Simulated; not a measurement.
# Hg2Rh2V2O8, PBE: a self-consistent calculation at fixed positions

Program: an electronic-structure code (development build), plane waves with its own PAW datasets. The cell is a known structure type with other elements put in, at an estimated volume. It was generated, and needn't be a real material.

## Input

Lengths are in Å, energies in eV and positions fractional. Keys for the starting density, mixing and convergence are left out.

```yaml
crystal:
  lattice:
    - [0.0, 5.412067, 0.0]
    - [4.82682, -2.706034, 0.0]
    - [0.549908, 0.0, -6.893466]
  atoms:
    - { symbol: Hg, position: [0.0005, 0.0, 0.5] }
    - { symbol: Hg, position: [0.9999, 0.0, 0.0] }
    - { symbol: Rh, position: [0.63863, 0.27806, 0.24478] }
    - { symbol: Rh, position: [0.36057, 0.72194, 0.75522] }
    - { symbol: V, position: [0.68256, 0.37192, 0.7516] }
    - { symbol: V, position: [0.31064, 0.62808, 0.2484] }
    - { symbol: O, position: [0.341, 0.282, 0.7685] }
    - { symbol: O, position: [0.059, 0.718, 0.2315] }
    - { symbol: O, position: [0.9223, 0.735, 0.738] }
    - { symbol: O, position: [0.1873, 0.265, 0.262] }
    - { symbol: O, position: [0.4965, 0.751, 0.4481] }
    - { symbol: O, position: [0.7455, 0.249, 0.5519] }
    - { symbol: O, position: [0.7728, 0.2396, 0.949] }
    - { symbol: O, position: [0.5332, 0.7604, 0.051] }
kpoints:
  mp_grid: { grid: [4, 4, 3], shift: [0.0, 0.0, 0.0] }
magnetization:
  spin_polarized: false
scf:
  occupations: { method: fermi_dirac, width: 0.0839 }
  lower_state_search: "off"
hamiltonian:
  pseudopotentials: { kind: paw }
  xc: pbe
basis:
  ecutwfc: 420
```

## Result

- Free energy: -50789.0315 eV per cell, -3627.7880 eV per atom (its zero depends on the PAW datasets)
- Energy extrapolated to zero smearing: -50788.9149 eV per cell
- Valence electrons: 148
- k-points at the start of the run: 17
- Spin: not polarised

Electrons near each atom are the smooth valence density's integral over a sphere (radii in Å: Hg 1.40, Rh 1.40, V 1.40, O 0.95). The spheres may overlap, only waves up to 11 Å⁻¹ are summed, and the values aren't ionic charges.

| Atom | Electrons |
|---|---|
| Hg 1 | 18.71 |
| Hg 2 | 18.57 |
| Rh 3 | 15.84 |
| Rh 4 | 15.84 |
| V 5 | 15.03 |
| V 6 | 15.03 |
| O 7 | 5.72 |
| O 8 | 5.72 |
| O 9 | 5.73 |
| O 10 | 5.73 |
| O 11 | 5.70 |
| O 12 | 5.70 |
| O 13 | 5.72 |
| O 14 | 5.72 |

Long-wave Fourier components of the smooth valence density, as its integral over the cell times exp(-iG·r), in electrons:

| h k l | d, Å | Re | Im |
|---|---|---|---|
| 0 0 1 | 6.894 | 1.72 | 0.00 |
| 0 1 0 | 4.811 | 10.7 | 0.00 |
| 1 0 0 | 4.717 | 5.22 | 2.50 |
| 1 -1 0 | 4.717 | 5.22 | 2.50 |
| 0 1 1 | 4.101 | -4.97 | 0.00 |
| 1 0 1 | 3.966 | -5.59 | -1.24 |
| 1 -1 -1 | 3.966 | -5.59 | -1.24 |
| 1 0 -1 | 3.824 | 5.68 | 2.35 |
| 1 -1 1 | 3.824 | 5.68 | 2.35 |
| 0 1 -1 | 3.806 | 4.90 | 0.00 |
| 0 0 2 | 3.447 | -17.5 | 0.00 |
| 0 1 2 | 2.914 | 44.2 | 0.00 |
| 1 0 2 | 2.836 | 32.5 | 13.0 |
| 1 -1 -2 | 2.836 | 32.5 | 13.0 |

This state isn't known to be the ground state.
